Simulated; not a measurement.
# Sb2Hg2Lu2, r2SCAN: a self-consistent calculation at fixed positions

Program: an electronic-structure code (development build), plane waves with its own PAW datasets. The cell is a known structure type with other elements put in, at an estimated volume. It was generated, and needn't be a real material.

## Input

Lengths are in Å, energies in eV and positions fractional. Keys for the starting density, mixing and convergence are left out.

```yaml
crystal:
  lattice:
    - [4.590045, 0.0, 0.0]
    - [-2.295023, 3.975096, 0.0]
    - [0.0, 0.0, 10.323171]
  atoms:
    - { symbol: Sb, position: [0.3333, 0.6667, 0.25] }
    - { symbol: Sb, position: [0.6666, 0.3333, 0.75] }
    - { symbol: Hg, position: [0.3333, 0.6667, 0.75] }
    - { symbol: Hg, position: [0.6666, 0.3333, 0.25] }
    - { symbol: Lu, position: [0.0, 0.0, 0.0] }
    - { symbol: Lu, position: [0.0, 0.0, 0.5] }
kpoints:
  mp_grid: { grid: [5, 5, 2], shift: [0.0, 0.0, 0.0] }
magnetization:
  spin_polarized: false
scf:
  occupations: { method: gaussian, width: 0.0279 }
  lower_state_search: "off"
hamiltonian:
  pseudopotentials: { kind: paw }
  xc: r2scan
basis:
  ecutwfc: 500
```

## Result

- Free energy: -70139.8738 eV per cell, -11689.9790 eV per atom (its zero depends on the PAW datasets)
- Energy extrapolated to zero smearing: -70139.8730 eV per cell
- Valence electrons: 120
- k-points at the start of the run: 18
- Spin: not polarised

Electrons near each atom are the smooth valence density's integral over a sphere (radii in Å: Sb 1.40, Hg 1.40, Lu 1.40). The spheres may overlap, only waves up to 11 Å⁻¹ are summed, and the values aren't ionic charges.

| Atom | Electrons |
|---|---|
| Sb 1 | 13.20 |
| Sb 2 | 13.20 |
| Hg 3 | 18.80 |
| Hg 4 | 18.80 |
| Lu 5 | 22.51 |
| Lu 6 | 22.51 |

Long-wave Fourier components of the smooth valence density, as its integral over the cell times exp(-iG·r), in electrons:

| h k l | d, Å | Re | Im |
|---|---|---|---|
| 0 0 2 | 5.162 | -15.4 | 0.00 |
| 0 1 0 | 3.975 | 13.0 | 0.00 |
| 1 -1 0 | 3.975 | 13.0 | -0.01 |
| 1 0 0 | 3.975 | 13.0 | -0.01 |
| 0 1 1 | 3.710 | -7.23 | 0.00 |
| 0 1 -1 | 3.710 | 7.23 | 0.00 |
| 1 0 1 | 3.710 | 7.23 | 0.00 |
| 1 0 -1 | 3.710 | -7.23 | 0.00 |
| 1 -1 1 | 3.710 | -7.23 | 0.00 |
| 1 -1 -1 | 3.710 | 7.23 | 0.00 |
| 0 1 2 | 3.149 | 57.2 | 0.00 |
| 0 1 -2 | 3.149 | 57.2 | 0.00 |
| 1 0 2 | 3.149 | 57.2 | 0.01 |
| 1 0 -2 | 3.149 | 57.2 | 0.01 |

This state isn't known to be the ground state.
